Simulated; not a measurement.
# Ge2GaLi4, HSE06: a self-consistent calculation at fixed positions

Program: an electronic-structure code (development build), plane waves with its own PAW datasets. The cell is a known structure type with other elements put in, at an estimated volume. It was generated, and needn't be a real material.

## Input

Lengths are in Å, energies in eV and positions fractional. Keys for the starting density, mixing and convergence are left out.

```yaml
crystal:
  lattice:
    - [4.679221, 0.0, 0.0]
    - [-2.339611, 4.052332, 0.0]
    - [-2.339611, 1.350777, 6.406294]
  atoms:
    - { symbol: Ge, position: [0.40695, 0.59305, 0.22085] }
    - { symbol: Ge, position: [0.26645, 0.73355, 0.79935] }
    - { symbol: Ga, position: [0.1244, 0.8756, 0.3732] }
    - { symbol: Li, position: [0.836, 0.164, 0.508] }
    - { symbol: Li, position: [0.7006, 0.2994, 0.1018] }
    - { symbol: Li, position: [0.9967, 0.0033, 0.9901] }
    - { symbol: Li, position: [0.541, 0.459, 0.623] }
kpoints:
  mp_grid: { grid: [3, 3, 2], shift: [0, 0, 0] }
magnetization:
  spin_polarized: false
scf:
  occupations: { method: gaussian, width: 0.2982 }
hamiltonian:
  pseudopotentials: { kind: paw }
  xc: hse06
basis:
  ecutwfc: 420
```

## Result

The hybrid ran on the mesh above. Its free energy and density were then corrected to a 5×5×3 mesh, by adding the change that a PBE run showed between the two meshes.

- Free energy: -13195.4096 eV per cell, -1885.0585 eV per atom (its zero depends on the PAW datasets)
- Valence electrons: 53
- k-points at the start of the run: 8
- Spin: not polarised

Electrons near each atom are the smooth valence density's integral over a sphere (radii in Å: Ge 1.40, Ga 1.40, Li 1.40). The spheres may overlap, only waves up to 11 Å⁻¹ are summed, and the values aren't ionic charges.

| Atom | Electrons |
|---|---|
| Ge 1 | 12.77 |
| Ge 2 | 12.70 |
| Ga 3 | 11.87 |
| Li 4 | 2.56 |
| Li 5 | 2.60 |
| Li 6 | 2.69 |
| Li 7 | 2.67 |

Long-wave Fourier components of the smooth valence density, as its integral over the cell times exp(-iG·r), in electrons:

| h k l | d, Å | Re | Im |
|---|---|---|---|
| 0 0 1 | 6.406 | -1.83 | -8.21 |
| 1 0 0 | 3.965 | -2.54 | -20.0 |
| 1 -1 -1 | 3.965 | -2.54 | 20.0 |
| 0 1 0 | 3.965 | -2.54 | 20.0 |
| 0 1 1 | 3.734 | -5.03 | 1.74 |
| 1 0 -1 | 3.734 | -5.03 | -1.74 |
| 1 -1 0 | 3.734 | -5.04 | 1.75 |
| 0 0 2 | 3.203 | -13.5 | 8.00 |
| 1 0 1 | 3.098 | -4.63 | 1.75 |
| 1 -1 -2 | 3.098 | -4.65 | -1.76 |
| 0 1 -1 | 3.098 | -4.63 | -1.75 |
| 0 1 2 | 2.789 | -1.56 | -3.66 |
| 1 0 -2 | 2.789 | -1.56 | 3.66 |
| 1 -1 1 | 2.789 | -1.56 | -3.67 |

This state isn't known to be the ground state.
